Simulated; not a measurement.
# Nd4H2Zn10, r2SCAN: a self-consistent calculation at fixed positions

Program: an electronic-structure code (development build), plane waves with its own PAW datasets. The cell is a known structure type with other elements put in, then strained and with its atoms displaced. It was generated, and needn't be a real material.

## Input

Lengths are in Å, energies in eV and positions fractional. Keys for the starting density, mixing and convergence are left out.

```yaml
crystal:
  lattice:
    - [4.400868, -0.102344, -0.058095]
    - [2.390314, -8.258865, -0.034492]
    - [0.118373, -0.00598, -8.93165]
  atoms:
    - { symbol: Nd, position: [0.773167, 0.394186, 0.756065] }
    - { symbol: Nd, position: [0.199602, 0.589225, 0.259441] }
    - { symbol: Nd, position: [0.009662, 0.979982, 0.003908] }
    - { symbol: Nd, position: [0.983026, 0.987301, 0.496127] }
    - { symbol: H, position: [0.439298, 0.108884, 0.750929] }
    - { symbol: H, position: [0.543357, 0.901804, 0.250692] }
    - { symbol: Zn, position: [0.144895, 0.63831, 0.869103] }
    - { symbol: Zn, position: [0.815365, 0.370697, 0.395323] }
    - { symbol: Zn, position: [0.757777, 0.384618, 0.121001] }
    - { symbol: Zn, position: [0.180262, 0.638433, 0.610695] }
    - { symbol: Zn, position: [0.348737, 0.312697, 0.979747] }
    - { symbol: Zn, position: [0.716808, 0.668755, 0.480465] }
    - { symbol: Zn, position: [0.649198, 0.685026, 0.021642] }
    - { symbol: Zn, position: [0.318256, 0.315218, 0.508915] }
    - { symbol: Zn, position: [0.614045, 0.781698, 0.740973] }
    - { symbol: Zn, position: [0.412927, 0.204727, 0.251686] }
kpoints:
  mp_grid: { grid: [4, 3, 2], shift: [0.0, 0.0, 0.5] }
magnetization:
  spin_polarized: false
scf:
  occupations: { method: fermi_dirac }
  lower_state_search: standard
hamiltonian:
  pseudopotentials: { kind: paw }
  xc: r2scan
basis:
  ecutwfc: 500
```

## Result

- Free energy: -62658.8173 eV per cell, -3916.1761 eV per atom (its zero depends on the PAW datasets)
- Energy extrapolated to zero smearing: -62658.0238 eV per cell
- Valence electrons: 178
- k-points at the start of the run: 12
- Spin: not polarised

Electrons near each atom are the smooth valence density's integral over a sphere (radii in Å: Nd 1.40, H 0.66, Zn 1.40). The spheres may overlap, only waves up to 11 Å⁻¹ are summed, and the values aren't ionic charges.

| Atom | Electrons |
|---|---|
| Nd 1 | 11.52 |
| Nd 2 | 11.59 |
| Nd 3 | 11.41 |
| Nd 4 | 11.42 |
| H 5 | 0.50 |
| H 6 | 0.50 |
| Zn 7 | 11.48 |
| Zn 8 | 11.50 |
| Zn 9 | 11.46 |
| Zn 10 | 11.56 |
| Zn 11 | 11.31 |
| Zn 12 | 11.47 |
| Zn 13 | 11.34 |
| Zn 14 | 11.38 |
| Zn 15 | 11.27 |
| Zn 16 | 11.21 |

Long-wave Fourier components of the smooth valence density, as its integral over the cell times exp(-iG·r), in electrons:

| h k l | d, Å | Re | Im |
|---|---|---|---|
| 0 0 1 | 8.929 | -2.90 | -0.66 |
| 0 1 0 | 8.201 | -38.8 | 2.68 |
| 0 1 1 | 6.041 | -22.0 | 0.36 |
| 0 1 -1 | 6.039 | 25.7 | -0.05 |
| 0 0 2 | 4.465 | 21.7 | 1.94 |
| 1 1 0 | 4.296 | 0.15 | 6.49 |
| 1 0 0 | 4.198 | 1.63 | 4.82 |
| 0 2 0 | 4.101 | -21.5 | 1.60 |
| 0 1 2 | 3.922 | 10.0 | -1.08 |
| 0 1 -2 | 3.921 | 3.96 | 1.88 |
| 1 1 1 | 3.911 | 5.21 | -1.89 |
| 1 0 1 | 3.836 | -6.89 | 3.33 |
| 1 1 -1 | 3.833 | 3.12 | -0.62 |
| 1 0 -1 | 3.763 | -6.41 | -3.60 |

This state isn't known to be the ground state.
